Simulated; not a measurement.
# Tl6As2S6, r2SCAN: a self-consistent calculation at fixed positions

Program: an electronic-structure code (development build), plane waves with its own PAW datasets. The cell is a slab in vacuum. It was generated, and needn't be a real material.

## Input

Lengths are in Å, energies in eV and positions fractional. Keys for the starting density, mixing and convergence are left out.

```yaml
crystal:
  lattice:
    - [6.699258, 0.0, 0.0]
    - [2.43412, -5.503638, 0.0]
    - [0.0, 0.0, 23.83748336]
  atoms:
    - { symbol: Tl, position: [0.554195, 0.421948, 0.47823279] }
    - { symbol: Tl, position: [0.104032, 0.905049, 0.66921965] }
    - { symbol: Tl, position: [0.559438, 0.435748, 0.33078035] }
    - { symbol: Tl, position: [0.100047, 0.90654, 0.5217993] }
    - { symbol: Tl, position: [0.764671, 0.851462, 0.40339328] }
    - { symbol: Tl, position: [0.295544, 0.33124, 0.59010255] }
    - { symbol: As, position: [0.216109, 0.220963, 0.39996515] }
    - { symbol: As, position: [0.748037, 0.742093, 0.59697574] }
    - { symbol: S, position: [0.01405, 0.42012, 0.47100929] }
    - { symbol: S, position: [0.550738, 0.920272, 0.66432792] }
    - { symbol: S, position: [0.000205, 0.441022, 0.33399634] }
    - { symbol: S, position: [0.527326, 0.911213, 0.52425764] }
    - { symbol: S, position: [0.181208, 0.885334, 0.40082441] }
    - { symbol: S, position: [0.751792, 0.339232, 0.59371697] }
kpoints:
  mp_grid: { grid: [3, 3, 1], shift: [0.0, 0.0, 0.0] }
magnetization:
  spin_polarized: false
scf:
  occupations: { method: fermi_dirac }
hamiltonian:
  pseudopotentials: { kind: paw }
  xc: r2scan
basis:
  ecutwfc: 500
efield:
  axis: 3
  dipole_correction: true
```

## Result

- Free energy: -83918.7353 eV per cell, -5994.1954 eV per atom (its zero depends on the PAW datasets)
- Energy extrapolated to zero smearing: -83918.7338 eV per cell
- Valence electrons: 144
- k-points at the start of the run: 5
- Spin: not polarised

Electrons near each atom are the smooth valence density's integral over a sphere (radii in Å: Tl 1.40, As 1.40, S 1.32). The spheres may overlap, only waves up to 11 Å⁻¹ are summed, and the values aren't ionic charges.

| Atom | Electrons |
|---|---|
| Tl 1 | 11.19 |
| Tl 2 | 11.13 |
| Tl 3 | 11.14 |
| Tl 4 | 11.22 |
| Tl 5 | 11.23 |
| Tl 6 | 11.21 |
| As 7 | 14.49 |
| As 8 | 14.31 |
| S 9 | 5.37 |
| S 10 | 5.45 |
| S 11 | 5.37 |
| S 12 | 5.37 |
| S 13 | 5.43 |
| S 14 | 5.22 |

Long-wave Fourier components of the smooth valence density, as its integral over the cell times exp(-iG·r), in electrons:

| h k l | d, Å | Re | Im |
|---|---|---|---|
| 0 0 1 | 23.837 | -111 | -1.05 |
| 0 0 2 | 11.919 | 39.1 | 0.96 |
| 0 0 3 | 7.946 | 18.2 | 0.41 |
| 1 0 0 | 6.127 | 0.17 | -2.22 |
| 0 0 4 | 5.959 | -32.0 | -2.21 |
| 1 0 1 | 5.934 | -0.28 | 5.30 |
| 1 0 -1 | 5.934 | 0.07 | -1.65 |
| 0 1 0 | 5.504 | 1.91 | 1.94 |
| 1 0 2 | 5.449 | 4.19 | -2.00 |
| 1 0 -2 | 5.449 | -4.82 | -0.39 |
| 0 1 1 | 5.363 | -17.2 | 14.5 |
| 0 1 -1 | 5.363 | 13.8 | -16.3 |
| 1 1 0 | 5.295 | -8.03 | -1.16 |
| 1 1 1 | 5.169 | 6.59 | 0.09 |

This state isn't known to be the ground state.
